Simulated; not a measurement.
# I2Ag2, BLYP: a self-consistent calculation at fixed positions

Program: an electronic-structure code (development build), plane waves with its own PAW datasets. The cell is a known structure type with other elements put in, then strained and with its atoms displaced. It was generated, and needn't be a real material.

## Input

Lengths are in Å, energies in eV and positions fractional. Keys for the starting density, mixing and convergence are left out.

```yaml
crystal:
  lattice:
    - [4.466946, 0.005761, -0.052433]
    - [-2.228484, 3.793206, 0.078625]
    - [-0.086253, 0.099549, 7.268096]
  atoms:
    - { symbol: I, position: [0.347048, 0.688832, 0.988152] }
    - { symbol: I, position: [0.678268, 0.349647, 0.506603] }
    - { symbol: Ag, position: [0.355391, 0.679173, 0.376981] }
    - { symbol: Ag, position: [0.666584, 0.316139, 0.873626] }
kpoints:
  mp_grid: { grid: [5, 5, 3], shift: [0.5, 0.5, 0.0] }
magnetization:
  spin_polarized: false
scf:
  occupations: { method: fermi_dirac, width: 0.0769 }
  lower_state_search: "off"
hamiltonian:
  pseudopotentials: { kind: paw }
  xc: blyp
basis:
  ecutwfc: 420
```

## Result

- Free energy: -30273.3373 eV per cell, -7568.3343 eV per atom (its zero depends on the PAW datasets)
- Energy extrapolated to zero smearing: -30273.3373 eV per cell
- Valence electrons: 72
- k-points at the start of the run: 38
- Spin: not polarised

Electrons near each atom are the smooth valence density's integral over a sphere (radii in Å: I 1.40, Ag 1.40). The spheres may overlap, only waves up to 11 Å⁻¹ are summed, and the values aren't ionic charges.

| Atom | Electrons |
|---|---|
| I 1 | 15.24 |
| I 2 | 15.23 |
| Ag 3 | 18.11 |
| Ag 4 | 18.22 |

Long-wave Fourier components of the smooth valence density, as its integral over the cell times exp(-iG·r), in electrons:

| h k l | d, Å | Re | Im |
|---|---|---|---|
| 0 0 1 | 7.264 | -0.29 | 2.03 |
| 1 0 0 | 3.854 | -28.6 | 2.10 |
| 1 -1 0 | 3.844 | -27.5 | 0.77 |
| 0 1 0 | 3.795 | -23.7 | 1.23 |
| 0 0 2 | 3.632 | 23.3 | 29.2 |
| 1 -1 -1 | 3.447 | -18.4 | 4.87 |
| 1 0 -1 | 3.414 | 15.5 | -3.44 |
| 0 1 1 | 3.402 | 19.9 | 1.31 |
| 1 0 1 | 3.396 | -16.0 | -2.79 |
| 1 -1 1 | 3.350 | 14.0 | 0.40 |
| 0 1 -1 | 3.326 | -14.3 | 2.01 |
| 1 -1 -2 | 2.687 | -6.43 | 12.4 |
| 0 1 2 | 2.661 | -10.4 | -8.20 |
| 1 0 -2 | 2.652 | -9.99 | 13.6 |

This state isn't known to be the ground state.
